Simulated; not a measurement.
# KAlGeH, r2SCAN: a self-consistent calculation at fixed positions

Program: an electronic-structure code (development build), plane waves with its own PAW datasets. The cell is a known structure type with other elements put in, at an estimated volume. It was generated, and needn't be a real material.

## Input

Lengths are in Å, energies in eV and positions fractional. Keys for the starting density, mixing and convergence are left out.

```yaml
crystal:
  lattice:
    - [2.1942, 3.800464, 0.0]
    - [-2.1942, 3.800464, 0.0]
    - [0.0, 0.0, 5.268354]
  atoms:
    - { symbol: K, position: [0.0, 0.0, 0.0] }
    - { symbol: Al, position: [0.66667, 0.66666, 0.5395] }
    - { symbol: Ge, position: [0.33333, 0.33334, 0.4551] }
    - { symbol: H, position: [0.66667, 0.66666, 0.8703] }
kpoints:
  mp_grid: { grid: [5, 5, 4], shift: [0.0, 0.0, 0.0] }
magnetization:
  spin_polarized: false
scf:
  occupations: { method: fermi_dirac }
  lower_state_search: "off"
hamiltonian:
  pseudopotentials: { kind: paw }
  xc: r2scan
basis:
  ecutwfc: 500
```

## Result

- Free energy: -6402.0314 eV per cell, -1600.5078 eV per atom (its zero depends on the PAW datasets)
- Energy extrapolated to zero smearing: -6401.9800 eV per cell
- Valence electrons: 27
- k-points at the start of the run: 17
- Spin: not polarised

Electrons near each atom are the smooth valence density's integral over a sphere (radii in Å: K 1.40, Al 1.40, Ge 1.40, H 0.66). The spheres may overlap, only waves up to 11 Å⁻¹ are summed, and the values aren't ionic charges.

| Atom | Electrons |
|---|---|
| K 1 | 7.85 |
| Al 2 | 2.11 |
| Ge 3 | 12.93 |
| H 4 | 0.66 |

Long-wave Fourier components of the smooth valence density, as its integral over the cell times exp(-iG·r), in electrons:

| h k l | d, Å | Re | Im |
|---|---|---|---|
| 0 0 1 | 5.268 | -5.69 | -2.30 |
| 0 1 0 | 3.800 | -0.39 | -7.85 |
| 1 0 0 | 3.800 | -0.39 | -7.85 |
| 1 1 0 | 3.800 | -0.39 | 7.85 |
| 0 1 1 | 3.082 | 6.90 | 9.21 |
| 0 1 -1 | 3.082 | 12.9 | 7.20 |
| 1 0 1 | 3.082 | 6.90 | 9.21 |
| 1 0 -1 | 3.082 | 12.9 | 7.20 |
| 1 1 1 | 3.082 | 12.9 | -7.20 |
| 1 1 -1 | 3.082 | 6.90 | -9.21 |
| 0 0 2 | 2.634 | 12.2 | 5.45 |
| 1 2 0 | 2.194 | 11.6 | 0.00 |
| 1 -1 0 | 2.194 | 11.6 | 0.00 |
| 2 1 0 | 2.194 | 11.6 | 0.00 |

This state isn't known to be the ground state.
